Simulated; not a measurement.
# Fe2TiGa, PBE: a self-consistent calculation at fixed positions

Program: an electronic-structure code (development build), plane waves with its own PAW datasets. The cell is a known structure type with other elements put in, at an estimated volume. It was generated, and needn't be a real material.

## Input

Lengths are in Å, energies in eV and positions fractional. Keys for the starting density, mixing and convergence are left out.

```yaml
crystal:
  lattice:
    - [0.0, 3.006905, 3.006905]
    - [3.006905, 0.0, 3.006905]
    - [3.006905, 3.006905, 0.0]
  atoms:
    - { symbol: Fe, position: [0.25, 0.25, 0.25], spin: 3.48, spin_axis: [0.32796, -0.52775, -0.78353] }
    - { symbol: Fe, position: [0.75, 0.75, 0.75], spin: 3.48, spin_axis: [-0.87312, -0.23185, 0.42884] }
    - { symbol: Ti, position: [0.5, 0.5, 0.5] }
    - { symbol: Ga, position: [0.0, 0.0, 0.0] }
kpoints:
  mp_grid: { grid: [5, 5, 5], shift: [0.0, 0.0, 0.0] }
magnetization:
  noncollinear: true
  spin_orbit: false
scf:
  occupations: { method: cold, width: 0.112 }
hamiltonian:
  pseudopotentials: { kind: paw }
  xc: pbe
basis:
  ecutwfc: 420
```

## Result

The moments were held by a constraint that the input above leaves out: spin_locking {"lock_directions": true}.

- Free energy: -15244.7916 eV per cell, -3811.1979 eV per atom (its zero depends on the PAW datasets)
- Energy extrapolated to zero smearing: -15244.7949 eV per cell
- Valence electrons: 57
- k-points at the start of the run: 10
- Spin: spinor wavefunctions
- Total spin moment of the cell: about (0.0, 0.0, 0.0) μB

Electrons near each atom are the smooth valence density's integral over a sphere (radii in Å: Fe 1.40, Ti 1.40, Ga 1.40). The spheres may overlap, only waves up to 11 Å⁻¹ are summed, and the values aren't ionic charges. The spin moments are the program's own, under a smooth weight round each atom that overlaps its neighbours', so an atom can show some of a neighbour's spin and they needn't add up to the total.

| Atom | Electrons | Spin moment (x, y, z), μB |
|---|---|---|
| Fe 1 | 15.82 | 0.01, -0.03, -0.04 |
| Fe 2 | 15.82 | -0.04, -0.01, 0.02 |
| Ti 3 | 11.08 | 0.00, 0.01, 0.00 |
| Ga 4 | 12.38 | 0.00, 0.00, 0.00 |

Long-wave Fourier components of the smooth valence density, as the integral over the cell of the density times exp(-iG·r), in electrons:

| h k l | d, Å | Re | Im |
|---|---|---|---|
| 0 1 0 | 3.472 | 1.68 | 0.00 |
| 1 0 0 | 3.472 | 1.68 | 0.00 |
| 0 0 1 | 3.472 | 1.68 | 0.00 |
| 1 1 1 | 3.472 | 1.68 | 0.00 |
| 0 1 1 | 3.007 | -6.55 | 0.00 |
| 1 0 1 | 3.007 | -6.55 | 0.00 |
| 1 1 0 | 3.007 | -6.55 | 0.00 |
| 0 1 -1 | 2.126 | 30.1 | 0.00 |
| 1 0 -1 | 2.126 | 30.1 | 0.00 |
| 1 -1 0 | 2.126 | 30.1 | 0.00 |
| 1 1 2 | 2.126 | 30.1 | 0.00 |
| 1 2 1 | 2.126 | 30.1 | 0.00 |
| 2 1 1 | 2.126 | 30.1 | 0.00 |
| 1 -1 1 | 1.813 | 2.22 | 0.00 |
